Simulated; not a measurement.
# RuO2V2, a composed functional: a self-consistent calculation at fixed positions

Program: an electronic-structure code (development build), plane waves with its own PAW datasets. The cell is a known structure type with other elements put in, then strained and with its atoms displaced. It was generated, and needn't be a real material.

## Input

Lengths are in Å, energies in eV and positions fractional. Keys for the starting density, mixing and convergence are left out.

```yaml
crystal:
  lattice:
    - [0.008972, 2.832968, -0.016432]
    - [4.295344, 0.013587, 0.003885]
    - [2.147937, 1.450312, -4.633671]
  atoms:
    - { symbol: Ru, position: [0.895756, 0.014751, 0.034912], spin: 2.0 }
    - { symbol: O, position: [0.30348, 0.829858, 0.293628] }
    - { symbol: O, position: [0.620845, 0.145821, 0.715166] }
    - { symbol: V, position: [0.393669, 0.290974, 0.332351], spin: 2.0 }
    - { symbol: V, position: [0.754143, 0.633351, 0.711323], spin: -2.0 }
kpoints:
  mp_grid: { grid: [7, 5, 4], shift: [0, 0, 0] }
magnetization:
  spin_polarized: true
scf:
  occupations: { method: fermi_dirac }
hamiltonian:
  pseudopotentials: { kind: paw }
  xc:
    exchange: hjs_pbesol
    correlation: pbesol
    exx: { coeff: 0.347, omega: 0.223 }
basis:
  ecutwfc: 420
```

## Result

- Free energy: -12757.6948 eV per cell, -2551.5390 eV per atom (its zero depends on the PAW datasets)
- Energy extrapolated to zero smearing: -12757.6934 eV per cell
- Valence electrons: 54
- k-points at the start of the run: 71
- Spin: collinear
- Total spin moment of the cell: about 0.0 μB

Electrons near each atom are the smooth valence density's integral over a sphere (radii in Å: Ru 1.40, O 0.95, V 1.40). The spheres may overlap, only waves up to 11 Å⁻¹ are summed, and the values aren't ionic charges. The spin moments are the program's own, from other spheres that don't overlap.

| Atom | Electrons | Spin moment, μB |
|---|---|---|
| Ru 1 | 16.25 | 0.10 |
| O 2 | 5.97 | -0.01 |
| O 3 | 5.83 | 0.01 |
| V 4 | 12.25 | 1.99 |
| V 5 | 12.15 | -2.10 |

Long-wave Fourier components of the smooth valence density, as its integral over the cell times exp(-iG·r), in electrons:

| h k l | d, Å | Re | Im |
|---|---|---|---|
| 0 0 1 | 4.627 | 2.31 | -1.66 |
| 0 1 0 | 3.899 | 8.03 | -3.01 |
| 0 1 1 | 3.893 | 5.37 | -4.58 |
| 1 0 1 | 2.718 | -6.20 | 8.58 |
| 1 0 0 | 2.700 | -3.15 | 7.28 |
| 0 1 -1 | 2.508 | 14.0 | 5.54 |
| 0 1 2 | 2.503 | 13.7 | -4.73 |
| 1 1 1 | 2.372 | 12.6 | -4.42 |
| 1 -1 0 | 2.358 | 8.52 | -4.98 |
| 0 0 2 | 2.314 | -9.12 | -0.17 |
| 0 2 1 | 2.148 | 23.9 | 2.44 |
| 1 1 2 | 2.118 | 5.51 | 1.63 |
| 1 -1 1 | 2.110 | 4.43 | 6.39 |
| 1 1 0 | 2.103 | 0.82 | 5.86 |

This state isn't known to be the ground state.
